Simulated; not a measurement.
# Pu2Sb2, PBE: a self-consistent calculation at fixed positions

Program: an electronic-structure code (development build), plane waves with its own PAW datasets. The cell is a known structure type with other elements put in, at an estimated volume. It was generated, and needn't be a real material.

## Input

Lengths are in Å, energies in eV and positions fractional. Keys for the starting density, mixing and convergence are left out.

```yaml
crystal:
  lattice:
    - [6.3038599, 3.15192995, 3.15192995]
    - [3.15192995, 6.3038599, 3.15192995]
    - [3.15192995, 3.15192995, 6.3038599]
  atoms:
    - { symbol: Pu, position: [0.0, 0.0, 0.0], spin: 5.0 }
    - { symbol: Pu, position: [0.5, 0.5, 0.5], spin: -5.0 }
    - { symbol: Sb, position: [0.25, 0.25, 0.25] }
    - { symbol: Sb, position: [0.75, 0.75, 0.75] }
kpoints:
  mp_grid: { grid: [5, 5, 5], shift: [0.5, 0.5, 0.5] }
magnetization:
  spin_polarized: true
scf:
  occupations: { method: gaussian, width: 0.0188 }
hamiltonian:
  pseudopotentials: { kind: paw }
  xc: pbe
basis:
  ecutwfc: 420
```

## Result

- Free energy: -43115.1576 eV per cell, -10778.7894 eV per atom (its zero depends on the PAW datasets)
- Energy extrapolated to zero smearing: -43115.1571 eV per cell
- Valence electrons: 62
- k-points at the start of the run: 19
- Spin: collinear
- Total spin moment of the cell: about 0.0 μB

Electrons near each atom are the smooth valence density's integral over a sphere (radii in Å: Pu 1.40, Sb 1.40). The spheres may overlap, only waves up to 11 Å⁻¹ are summed, and the values aren't ionic charges. The spin moments are the program's own, from other spheres that don't overlap.

| Atom | Electrons | Spin moment, μB |
|---|---|---|
| Pu 1 | 13.23 | 5.08 |
| Pu 2 | 13.23 | -5.08 |
| Sb 3 | 13.28 | 0.00 |
| Sb 4 | 13.28 | 0.00 |

Long-wave Fourier components of the smooth valence density, as the integral over the cell of the density times exp(-iG·r), in electrons:

| h k l | d, Å | Re | Im |
|---|---|---|---|
| 2 2 2 | 3.639 | -2.17 | 0.00 |
| 0 1 1 | 3.639 | -2.16 | 0.00 |
| 1 0 1 | 3.639 | -2.16 | 0.00 |
| 1 1 0 | 3.639 | -2.16 | 0.00 |
| 1 1 2 | 3.152 | 34.3 | 0.00 |
| 1 2 1 | 3.152 | 34.3 | 0.00 |
| 2 1 1 | 3.152 | 34.3 | 0.00 |
| 0 1 -1 | 2.229 | 22.4 | 0.00 |
| 1 0 -1 | 2.229 | 22.4 | 0.00 |
| 1 -1 0 | 2.229 | 22.4 | 0.00 |
| 2 3 3 | 2.229 | 22.4 | 0.00 |
| 3 2 3 | 2.229 | 22.4 | 0.00 |
| 3 3 2 | 2.229 | 22.4 | 0.00 |
| 1 2 3 | 1.901 | -4.58 | 0.00 |

This state isn't known to be the ground state. An open f shell has many self-consistent states, and a run often ends in a higher one.
